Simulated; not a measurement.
# S4Cu2, r2SCAN +U: a self-consistent calculation at fixed positions

Program: an electronic-structure code (development build), plane waves with its own PAW datasets. The cell is a known structure type with other elements put in, at an estimated volume. It was generated, and needn't be a real material.

## Input

Lengths are in Å, energies in eV and positions fractional. Keys for the starting density, mixing and convergence are left out.

```yaml
crystal:
  lattice:
    - [3.68677342, 0.0, 0.0]
    - [0.0, 3.68677342, 0.0]
    - [0.0, 0.0, 7.52191985]
  atoms:
    - { symbol: S, position: [0.0, 0.0, 0.0] }
    - { symbol: S, position: [0.5, 0.5, 0.0] }
    - { symbol: S, position: [0.5, 0.0, 0.63] }
    - { symbol: S, position: [0.0, 0.5, 0.37] }
    - { symbol: Cu, position: [0.5, 0.0, 0.27], spin: 1.0 }
    - { symbol: Cu, position: [0.0, 0.5, 0.73], spin: -1.0 }
kpoints:
  mp_grid: { grid: [5, 5, 3], shift: [0.0, 0.0, 0.5] }
magnetization:
  spin_polarized: true
scf:
  occupations: { method: fermi_dirac }
hamiltonian:
  pseudopotentials: { kind: paw }
  xc: r2scan
  hubbard: { projectors: atomic, sites: [{ species: Cu, l: d, u_eff: 4.6 }] }
basis:
  ecutwfc: 500
```

## Result

- Free energy: -16881.2484 eV per cell, -2813.5414 eV per atom (its zero depends on the PAW datasets)
- Energy extrapolated to zero smearing: -16881.1744 eV per cell
- Valence electrons: 62
- k-points at the start of the run: 12
- Spin: collinear
- Total spin moment of the cell: about -2.7 μB

Electrons near each atom are the smooth valence density's integral over a sphere (radii in Å: S 1.32, Cu 1.40). The spheres may overlap, only waves up to 11 Å⁻¹ are summed, and the values aren't ionic charges. The spin moments are the program's own, from other spheres that don't overlap.

| Atom | Electrons | Spin moment, μB |
|---|---|---|
| S 1 | 5.07 | -0.20 |
| S 2 | 5.07 | -0.20 |
| S 3 | 5.01 | -0.81 |
| S 4 | 5.01 | -0.81 |
| Cu 5 | 18.23 | -0.18 |
| Cu 6 | 18.23 | -0.18 |

Long-wave Fourier components of the smooth valence density, as the integral over the cell of the density times exp(-iG·r), in electrons:

| h k l | d, Å | Re | Im |
|---|---|---|---|
| 0 0 1 | 7.522 | -1.35 | 0.00 |
| 0 0 2 | 3.761 | -24.3 | 0.00 |
| 0 1 1 | 3.311 | 0.00 | -25.7 |
| 0 1 -1 | 3.311 | 0.00 | 25.7 |
| 1 0 1 | 3.311 | 0.00 | 25.7 |
| 1 0 -1 | 3.311 | 0.00 | -25.7 |
| 0 1 2 | 2.633 | 0.00 | 2.91 |
| 0 1 -2 | 2.633 | 0.00 | -2.91 |
| 1 0 2 | 2.633 | 0.00 | -2.91 |
| 1 0 -2 | 2.633 | 0.00 | 2.91 |
| 1 1 0 | 2.607 | -27.1 | 0.00 |
| 1 -1 0 | 2.607 | -27.1 | 0.00 |
| 0 0 3 | 2.507 | 15.8 | 0.00 |
| 1 1 1 | 2.463 | 8.92 | 0.00 |

This state isn't known to be the ground state.
